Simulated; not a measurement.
# Pt3Cu11, r2SCAN: a self-consistent calculation at fixed positions

Program: an electronic-structure code (development build), plane waves with its own PAW datasets. The system is an isolated atom, molecule or cluster in a periodic box.

## Input

Lengths are in Å, energies in eV and positions fractional. Keys for the starting density, mixing and convergence are left out.

```yaml
crystal:
  lattice:
    - [14.124802, 0.0, 0.0]
    - [0.0, 15.359303, 0.0]
    - [0.0, 0.0, 15.547025]
  atoms:
    - { symbol: Pt, position: [0.506157939, 0.526752272, 0.515736626] }
    - { symbol: Cu, position: [0.399049325, 0.600171349, 0.403543681] }
    - { symbol: Cu, position: [0.525772095, 0.50466925, 0.348863491] }
    - { symbol: Cu, position: [0.377449811, 0.439515737, 0.427176874] }
    - { symbol: Cu, position: [0.639336593, 0.594440057, 0.432834798] }
    - { symbol: Cu, position: [0.366543938, 0.625802522, 0.566052077] }
    - { symbol: Cu, position: [0.628233733, 0.622257083, 0.59677978] }
    - { symbol: Cu, position: [0.616736221, 0.457613249, 0.625718075] }
    - { symbol: Cu, position: [0.360663407, 0.458663011, 0.582818942] }
    - { symbol: Cu, position: [0.495992552, 0.361086817, 0.53434807] }
    - { symbol: Cu, position: [0.471740782, 0.54696595, 0.672329629] }
    - { symbol: Pt, position: [0.545696259, 0.668324829, 0.327670371] }
    - { symbol: Pt, position: [0.516718813, 0.331675171, 0.36324492] }
    - { symbol: Cu, position: [0.627895921, 0.436264912, 0.460219148] }
kpoints:
  mp_grid: { grid: [1, 1, 1], shift: [0.0, 0.0, 0.0] }
magnetization:
  spin_polarized: false
scf:
  occupations: { method: fermi_dirac }
  lower_state_search: "off"
hamiltonian:
  pseudopotentials: { kind: paw }
  xc: r2scan
basis:
  ecutwfc: 500
```

## Result

- Free energy: -110532.8314 eV per cell, -7895.2022 eV per atom (its zero depends on the PAW datasets)
- Energy extrapolated to zero smearing: -110532.6992 eV per cell
- Valence electrons: 263
- k-points at the start of the run: 1
- Spin: not polarised

Electrons near each atom are the smooth valence density's integral over a sphere (radii in Å: Pt 1.40, Cu 1.40). The spheres may overlap, only waves up to 11 Å⁻¹ are summed, and the values aren't ionic charges.

| Atom | Electrons |
|---|---|
| Pt 1 | 17.25 |
| Cu 2 | 18.37 |
| Cu 3 | 18.51 |
| Cu 4 | 18.34 |
| Cu 5 | 18.55 |
| Cu 6 | 18.23 |
| Cu 7 | 18.19 |
| Cu 8 | 18.30 |
| Cu 9 | 18.39 |
| Cu 10 | 18.36 |
| Cu 11 | 18.35 |
| Pt 12 | 16.85 |
| Pt 13 | 16.76 |
| Cu 14 | 18.56 |

Long-wave Fourier components of the smooth valence density, as its integral over the cell times exp(-iG·r), in electrons:

| h k l | d, Å | Re | Im |
|---|---|---|---|
| 0 0 1 | 15.547 | -205 | -12.5 |
| 0 1 0 | 15.359 | -212 | 18.4 |
| 1 0 0 | 14.125 | -213 | 8.26 |
| 0 1 1 | 10.926 | 166 | -7.98 |
| 0 1 -1 | 10.926 | 167 | -10.8 |
| 1 0 1 | 10.454 | 167 | 11.3 |
| 1 0 -1 | 10.454 | 158 | -19.2 |
| 1 1 0 | 10.397 | 167 | -15.4 |
| 1 -1 0 | 10.397 | 173 | 5.64 |
| 1 1 1 | 8.642 | -131 | 4.19 |
| 1 1 -1 | 8.642 | -127 | 6.56 |
| 1 -1 1 | 8.642 | -136 | -7.52 |
| 1 -1 -1 | 8.642 | -130 | 6.46 |
| 0 0 2 | 7.774 | 78.0 | 11.1 |

This state isn't known to be the ground state.
